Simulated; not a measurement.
# CsTa3O10Ca2, r2SCAN: a self-consistent calculation at fixed positions

Program: an electronic-structure code (development build), plane waves with its own PAW datasets. The cell is strained, with displaced atoms. It was generated, and needn't be a real material.

## Input

Lengths are in Å, energies in eV and positions fractional. Keys for the starting density, mixing and convergence are left out.

```yaml
crystal:
  lattice:
    - [3.96506611, 0.0090678, 0.04230774]
    - [0.0090678, 4.02618571, -0.00243581]
    - [0.16693493, -0.00961107, 14.97731355]
  atoms:
    - { symbol: Cs, position: [0.48970528, 0.50282513, 0.49386129] }
    - { symbol: Ta, position: [0.01472734, 0.00466881, 0.00632742] }
    - { symbol: Ta, position: [0.9985292, 0.98129667, 0.28197908] }
    - { symbol: Ta, position: [0.9917882, 0.01176782, 0.71784515] }
    - { symbol: O, position: [0.99425502, 0.48957998, 0.2556456] }
    - { symbol: O, position: [0.50038074, 0.98271661, 0.24976836] }
    - { symbol: O, position: [0.02226484, 0.48347878, 0.74532557] }
    - { symbol: O, position: [0.48694574, 0.00624137, 0.74462603] }
    - { symbol: O, position: [0.98705059, 0.01564703, 0.11944936] }
    - { symbol: O, position: [0.99429875, 0.00734101, 0.87430088] }
    - { symbol: O, position: [0.01735672, 0.98504959, 0.38972053] }
    - { symbol: O, position: [0.98031942, 0.01402103, 0.6068368] }
    - { symbol: Ca, position: [0.49944215, 0.49531002, 0.15250198] }
    - { symbol: Ca, position: [0.50676434, 0.50534666, 0.85689596] }
    - { symbol: O, position: [0.00306672, 0.51709615, 0.99999751] }
    - { symbol: O, position: [0.48060854, 0.0011073, 0.99775793] }
kpoints:
  mp_grid: { grid: [5, 5, 2], shift: [0.0, 0.0, 0.5] }
magnetization:
  spin_polarized: false
scf:
  occupations: { method: fermi_dirac }
  lower_state_search: "off"
hamiltonian:
  pseudopotentials: { kind: paw }
  xc: r2scan
basis:
  ecutwfc: 500
```

## Result

- Free energy: -44869.6623 eV per cell, -2804.3539 eV per atom (its zero depends on the PAW datasets)
- Energy extrapolated to zero smearing: -44869.6587 eV per cell
- Valence electrons: 128
- k-points at the start of the run: 25
- Spin: not polarised

Electrons near each atom are the smooth valence density's integral over a sphere (radii in Å: Cs 1.40, Ta 1.40, O 0.95, Ca 1.40). The spheres may overlap, only waves up to 11 Å⁻¹ are summed, and the values aren't ionic charges.

| Atom | Electrons |
|---|---|
| Cs 1 | 6.68 |
| Ta 2 | 12.67 |
| Ta 3 | 12.44 |
| Ta 4 | 12.29 |
| O 5 | 5.79 |
| O 6 | 5.80 |
| O 7 | 5.78 |
| O 8 | 5.80 |
| O 9 | 5.97 |
| O 10 | 5.75 |
| O 11 | 5.98 |
| O 12 | 5.92 |
| Ca 13 | 8.34 |
| Ca 14 | 8.28 |
| O 15 | 5.80 |
| O 16 | 5.85 |

Long-wave Fourier components of the smooth valence density, as its integral over the cell times exp(-iG·r), in electrons:

| h k l | d, Å | Re | Im |
|---|---|---|---|
| 0 0 1 | 14.975 | 21.2 | -0.88 |
| 0 0 2 | 7.487 | -16.0 | -0.16 |
| 0 0 3 | 4.992 | 10.7 | -0.49 |
| 0 1 0 | 4.026 | 27.7 | -0.52 |
| 1 0 0 | 3.964 | 27.5 | -1.31 |
| 0 1 -1 | 3.889 | -1.55 | -0.71 |
| 0 1 1 | 3.887 | 3.63 | -0.01 |
| 1 0 1 | 3.853 | 0.79 | -0.67 |
| 1 0 -1 | 3.812 | 0.49 | -0.81 |
| 0 0 4 | 3.744 | 23.0 | 0.39 |
| 0 1 -2 | 3.548 | -2.12 | 1.91 |
| 0 1 2 | 3.544 | -6.42 | -0.84 |
| 1 0 2 | 3.536 | -3.13 | -1.95 |
| 1 0 -2 | 3.472 | -5.22 | -0.38 |

This state isn't known to be the ground state.
